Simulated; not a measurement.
# Li4Se2O6, r2SCAN with spin-orbit coupling: a self-consistent calculation at fixed positions

Program: an electronic-structure code (development build), plane waves with its own PAW datasets. The cell is a known structure type with other elements put in, at an estimated volume. It was generated, and needn't be a real material.

## Input

Lengths are in Å, energies in eV and positions fractional. Keys for the starting density, mixing and convergence are left out.

```yaml
crystal:
  lattice:
    - [4.836411, 0.0, 0.0]
    - [2.418205, -4.568783, 0.0]
    - [1.256893, 0.0, -13.053377]
  atoms:
    - { symbol: Li, position: [0.9587, 0.6794, 0.0651] }
    - { symbol: Li, position: [0.3619, 0.6794, 0.9349] }
    - { symbol: Li, position: [0.0413, 0.3206, 0.9349] }
    - { symbol: Li, position: [0.6381, 0.3206, 0.0651] }
    - { symbol: Se, position: [0.2604, 0.0, 0.1604] }
    - { symbol: Se, position: [0.7396, 0.0, 0.8396] }
    - { symbol: O, position: [0.3334, 0.7004, 0.0815] }
    - { symbol: O, position: [0.9662, 0.7004, 0.9185] }
    - { symbol: O, position: [0.6666, 0.2996, 0.9185] }
    - { symbol: O, position: [0.0338, 0.2996, 0.0815] }
    - { symbol: O, position: [0.6414, 0.0, 0.136] }
    - { symbol: O, position: [0.3586, 0.0, 0.864] }
kpoints:
  mp_grid: { grid: [4, 4, 2], shift: [0.0, 0.0, 0.5] }
magnetization:
  noncollinear: true
  spin_orbit: true
scf:
  occupations: { method: fermi_dirac, width: 0.0334 }
hamiltonian:
  pseudopotentials: { kind: paw_fr }
  xc: r2scan
basis:
  ecutwfc: 500
```

## Result

- Free energy: -15184.9353 eV per cell, -1265.4113 eV per atom (its zero depends on the PAW datasets)
- Energy extrapolated to zero smearing: -15184.9353 eV per cell
- Valence electrons: 80
- k-points at the start of the run: 32 (the crystal's symmetry wasn't imposed)
- Spin: spinor wavefunctions, with every site's spin moment under 0.01 μB

Electrons near each atom are the smooth valence density's integral over a sphere (radii in Å: Li 1.40, Se 1.40, O 0.95). The spheres may overlap, only waves up to 11 Å⁻¹ are summed, and the values aren't ionic charges.

| Atom | Electrons |
|---|---|
| Li 1 | 4.25 |
| Li 2 | 4.25 |
| Li 3 | 4.25 |
| Li 4 | 4.25 |
| Se 5 | 15.89 |
| Se 6 | 15.89 |
| O 7 | 5.77 |
| O 8 | 5.77 |
| O 9 | 5.77 |
| O 10 | 5.77 |
| O 11 | 5.68 |
| O 12 | 5.68 |

Long-wave Fourier components of the smooth valence density, as the integral over the cell of the density times exp(-iG·r), in electrons:

| h k l | d, Å | Re | Im |
|---|---|---|---|
| 0 0 1 | 13.053 | 55.7 | 0.00 |
| 0 0 2 | 6.527 | 5.06 | 0.00 |
| 0 1 0 | 4.569 | 26.2 | 0.00 |
| 0 0 3 | 4.351 | -30.5 | 0.00 |
| 0 1 1 | 4.312 | 11.3 | 0.00 |
| 0 1 -1 | 4.312 | 11.3 | 0.00 |
| 1 0 0 | 4.259 | -1.85 | 0.00 |
| 1 1 0 | 4.259 | -1.85 | 0.00 |
| 1 0 1 | 4.154 | -18.1 | 0.00 |
| 1 1 1 | 4.154 | -18.1 | 0.00 |
| 1 0 -1 | 3.951 | 18.6 | 0.00 |
| 1 1 -1 | 3.951 | 18.6 | 0.00 |
| 0 1 2 | 3.743 | -17.5 | 0.00 |
| 0 1 -2 | 3.743 | -17.5 | 0.00 |

This state isn't known to be the ground state.
